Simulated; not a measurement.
# Cr4S8Cd2, LDA: a self-consistent calculation at fixed positions

Program: an electronic-structure code (development build), plane waves with its own PAW datasets. The cell is a slab in vacuum. It was generated, and needn't be a real material.

## Input

Lengths are in Å, energies in eV and positions fractional. Keys for the starting density, mixing and convergence are left out.

```yaml
crystal:
  lattice:
    - [7.317925, 0.0, 0.0]
    - [3.687987, -6.341037, 0.0]
    - [0.0, 0.0, 21.99710068]
  atoms:
    - { symbol: Cr, position: [0.906317, 0.92248, 0.60903853] }
    - { symbol: Cr, position: [0.421534, 0.939139, 0.61358544] }
    - { symbol: Cr, position: [0.931237, 0.428529, 0.60603589] }
    - { symbol: Cr, position: [0.768672, 0.737339, 0.46287768] }
    - { symbol: S, position: [0.631983, 0.623965, 0.54192697] }
    - { symbol: S, position: [0.476212, 0.890918, 0.40896929] }
    - { symbol: S, position: [0.621726, 0.068744, 0.54105254] }
    - { symbol: S, position: [0.106892, 0.069794, 0.54207186] }
    - { symbol: S, position: [0.049914, 0.599567, 0.54573706] }
    - { symbol: S, position: [0.896787, 0.92448, 0.40433355] }
    - { symbol: S, position: [0.416875, 0.401321, 0.38641456] }
    - { symbol: S, position: [0.931205, 0.438105, 0.40134547] }
    - { symbol: Cd, position: [0.088528, 0.119346, 0.43390486] }
    - { symbol: Cd, position: [0.417232, 0.405489, 0.49439954] }
kpoints:
  mp_grid: { grid: [3, 3, 1], shift: [0.0, 0.5, 0.0] }
magnetization:
  spin_polarized: false
scf:
  occupations: { method: fermi_dirac, width: 0.012 }
  lower_state_search: "off"
hamiltonian:
  pseudopotentials: { kind: paw }
  xc: lda
efield:
  axis: 3
  dipole_correction: true
basis:
  ecutwfc: 420
```

## Result

- Free energy: -36471.0940 eV per cell, -2605.0781 eV per atom (its zero depends on the PAW datasets)
- Energy extrapolated to zero smearing: -36471.0840 eV per cell
- Valence electrons: 144
- k-points at the start of the run: 5
- Spin: not polarised

Electrons near each atom are the smooth valence density's integral over a sphere (radii in Å: Cr 1.40, S 1.32, Cd 1.40). The spheres may overlap, only waves up to 11 Å⁻¹ are summed, and the values aren't ionic charges.

| Atom | Electrons |
|---|---|
| Cr 1 | 12.94 |
| Cr 2 | 12.80 |
| Cr 3 | 13.05 |
| Cr 4 | 13.50 |
| S 5 | 5.24 |
| S 6 | 5.14 |
| S 7 | 5.26 |
| S 8 | 5.19 |
| S 9 | 5.31 |
| S 10 | 5.05 |
| S 11 | 4.95 |
| S 12 | 5.33 |
| Cd 13 | 19.10 |
| Cd 14 | 18.83 |

Long-wave Fourier components of the smooth valence density, as its integral over the cell times exp(-iG·r), in electrons:

| h k l | d, Å | Re | Im |
|---|---|---|---|
| 0 0 1 | 21.997 | -125 | 6.79 |
| 0 0 2 | 10.999 | 78.5 | -8.08 |
| 0 0 3 | 7.332 | -24.2 | 1.76 |
| 1 1 0 | 6.351 | -15.2 | -7.98 |
| 0 1 0 | 6.341 | 9.65 | -1.84 |
| 1 0 0 | 6.326 | 12.8 | 4.72 |
| 1 1 1 | 6.102 | 12.9 | -0.02 |
| 1 1 -1 | 6.102 | 11.9 | 10.5 |
| 0 1 1 | 6.093 | -12.5 | 6.49 |
| 0 1 -1 | 6.093 | 0.35 | -1.71 |
| 1 0 1 | 6.079 | -14.2 | -1.95 |
| 1 0 -1 | 6.079 | -4.78 | -5.23 |
| 1 1 2 | 5.500 | -4.19 | 9.44 |
| 1 1 -2 | 5.500 | -6.49 | -5.34 |

This state isn't known to be the ground state.
